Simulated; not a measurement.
# Ba2As2Eu2, PBE with spin-orbit coupling: a self-consistent calculation at fixed positions

Program: an electronic-structure code (development build), plane waves with its own PAW datasets. The cell is a known structure type with other elements put in, at an estimated volume. It was generated, and needn't be a real material.

## Input

Lengths are in Å, energies in eV and positions fractional. Keys for the starting density, mixing and convergence are left out.

```yaml
crystal:
  lattice:
    - [5.132455, 0.0, 0.0]
    - [-2.566228, 4.444841, 0.0]
    - [0.0, 0.0, 9.445093]
  atoms:
    - { symbol: Ba, position: [0.0, 0.0, 0.0] }
    - { symbol: Ba, position: [0.0, 0.0, 0.5] }
    - { symbol: As, position: [0.6667, 0.3333, 0.25] }
    - { symbol: As, position: [0.3334, 0.6667, 0.75] }
    - { symbol: Eu, position: [0.3333, 0.6667, 0.25], spin: 7, spin_axis: [0.0, 0.0, 1.0] }
    - { symbol: Eu, position: [0.6666, 0.3333, 0.75], spin: 7, spin_axis: [0.0, 0.0, 1.0] }
kpoints:
  mp_grid: { grid: [4, 4, 2], shift: [0.0, 0.0, 0.0] }
magnetization:
  noncollinear: true
  spin_orbit: true
scf:
  occupations: { method: methfessel_paxton, width: 0.0297 }
hamiltonian:
  pseudopotentials: { kind: paw_fr }
  xc: pbe
basis:
  ecutwfc: 420
```

## Result

- Free energy: -39177.0678 eV per cell, -6529.5113 eV per atom (its zero depends on the PAW datasets)
- Energy extrapolated to zero smearing: -39177.0679 eV per cell
- Valence electrons: 84
- k-points at the start of the run: 20
- Spin: spinor wavefunctions
- Total spin moment of the cell: about (0.0, 0.0, 15.3) μB

Electrons near each atom are the smooth valence density's integral over a sphere (radii in Å: Ba 1.40, As 1.40, Eu 1.40). The spheres may overlap, only waves up to 11 Å⁻¹ are summed, and the values aren't ionic charges. The spin moments are the program's own, under a smooth weight round each atom that overlaps its neighbours', so an atom can show some of a neighbour's spin and they needn't add up to the total.

| Atom | Electrons | Spin moment (x, y, z), μB |
|---|---|---|
| Ba 1 | 7.38 | 0.00, 0.00, 0.09 |
| Ba 2 | 7.38 | 0.00, 0.00, 0.09 |
| As 3 | 14.02 | 0.00, 0.00, -0.03 |
| As 4 | 14.02 | 0.00, 0.00, -0.03 |
| Eu 5 | 14.88 | 0.00, 0.00, 6.46 |
| Eu 6 | 14.88 | 0.00, 0.00, 6.46 |

Long-wave Fourier components of the smooth valence density, as its integral over the cell times exp(-iG·r), in electrons:

| h k l | d, Å | Re | Im |
|---|---|---|---|
| 0 0 2 | 4.723 | -39.3 | 0.00 |
| 0 1 0 | 4.445 | -13.6 | 0.00 |
| 1 0 0 | 4.445 | -13.6 | 0.00 |
| 1 -1 0 | 4.445 | -13.6 | 0.00 |
| 0 1 1 | 4.022 | 0.08 | 0.00 |
| 0 1 -1 | 4.022 | -0.08 | 0.00 |
| 1 0 1 | 4.022 | -0.08 | -0.01 |
| 1 0 -1 | 4.022 | 0.08 | 0.01 |
| 1 -1 1 | 4.022 | 0.08 | 0.01 |
| 1 -1 -1 | 4.022 | -0.08 | -0.01 |
| 0 1 2 | 3.237 | 28.7 | 0.00 |
| 0 1 -2 | 3.237 | 28.7 | 0.00 |
| 1 0 2 | 3.237 | 28.7 | 0.00 |
| 1 0 -2 | 3.237 | 28.7 | 0.00 |

This state isn't known to be the ground state.
